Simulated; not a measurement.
# Ca2TiO3, a composed functional: a self-consistent calculation at fixed positions

Program: an electronic-structure code (development build), plane waves with its own PAW datasets. The cell is a known structure type with other elements put in, at an estimated volume. It was generated, and needn't be a real material.

## Input

Lengths are in Å, energies in eV and positions fractional. Keys for the starting density, mixing and convergence are left out.

```yaml
crystal:
  lattice:
    - [0.0, 0.0, 3.35284412]
    - [0.0, -3.76365198, 0.0]
    - [6.10342714, 1.88182549, -1.67642206]
  atoms:
    - { symbol: Ca, position: [0.3524, 0.8524, 0.7048] }
    - { symbol: Ca, position: [0.6476, 0.1476, 0.2952] }
    - { symbol: Ti, position: [0.0, 0.5, 0.0], spin: 1.0 }
    - { symbol: O, position: [0.154, 0.654, 0.308] }
    - { symbol: O, position: [0.846, 0.346, 0.692] }
    - { symbol: O, position: [0.0, 0.0, 0.0] }
kpoints:
  mp_grid: { grid: [3, 3, 2], shift: [0, 0, 0] }
magnetization:
  spin_polarized: true
scf:
  occupations: { method: fermi_dirac }
hamiltonian:
  pseudopotentials: { kind: paw }
  xc:
    exchange: pbe
    correlation: pbe
    exx: { coeff: 0.456, omega: 0.297 }
basis:
  ecutwfc: 420
```

## Result

The hybrid ran on the mesh above. Its free energy and density were then corrected to a 6×5×3 mesh, by adding the change that a PBE run showed between the two meshes.

- Free energy: -7845.8600 eV per cell, -1307.6433 eV per atom (its zero depends on the PAW datasets)
- Valence electrons: 50
- k-points at the start of the run: 10
- Spin: collinear, with every site's spin moment under 0.01 μB

Electrons near each atom are the smooth valence density's integral over a sphere (radii in Å: Ca 1.40, Ti 1.40, O 0.95). The spheres may overlap, only waves up to 11 Å⁻¹ are summed, and the values aren't ionic charges.

| Atom | Electrons |
|---|---|
| Ca 1 | 8.53 |
| Ca 2 | 8.53 |
| Ti 3 | 12.20 |
| O 4 | 5.80 |
| O 5 | 5.80 |
| O 6 | 5.91 |

Long-wave Fourier components of the smooth valence density, as its integral over the cell times exp(-iG·r), in electrons:

| h k l | d, Å | Re | Im |
|---|---|---|---|
| 0 0 1 | 6.103 | 7.39 | 0.00 |
| 0 1 0 | 3.597 | -1.34 | 0.00 |
| 0 1 -1 | 3.597 | -1.34 | 0.00 |
| 1 0 0 | 3.233 | 10.4 | 0.00 |
| 1 0 -1 | 3.233 | 10.4 | 0.00 |
| 0 0 2 | 3.052 | -4.51 | 0.00 |
| 0 1 1 | 2.763 | -3.88 | 0.00 |
| 0 1 -2 | 2.763 | -3.88 | 0.00 |
| 1 0 1 | 2.588 | 11.5 | 0.00 |
| 1 0 -2 | 2.588 | 11.5 | 0.00 |
| 1 1 -1 | 2.503 | -19.5 | 0.00 |
| 1 -1 0 | 2.503 | -19.5 | 0.00 |
| 1 1 0 | 2.316 | 3.29 | 0.00 |
| 1 1 -2 | 2.316 | 3.29 | 0.00 |

This state isn't known to be the ground state.
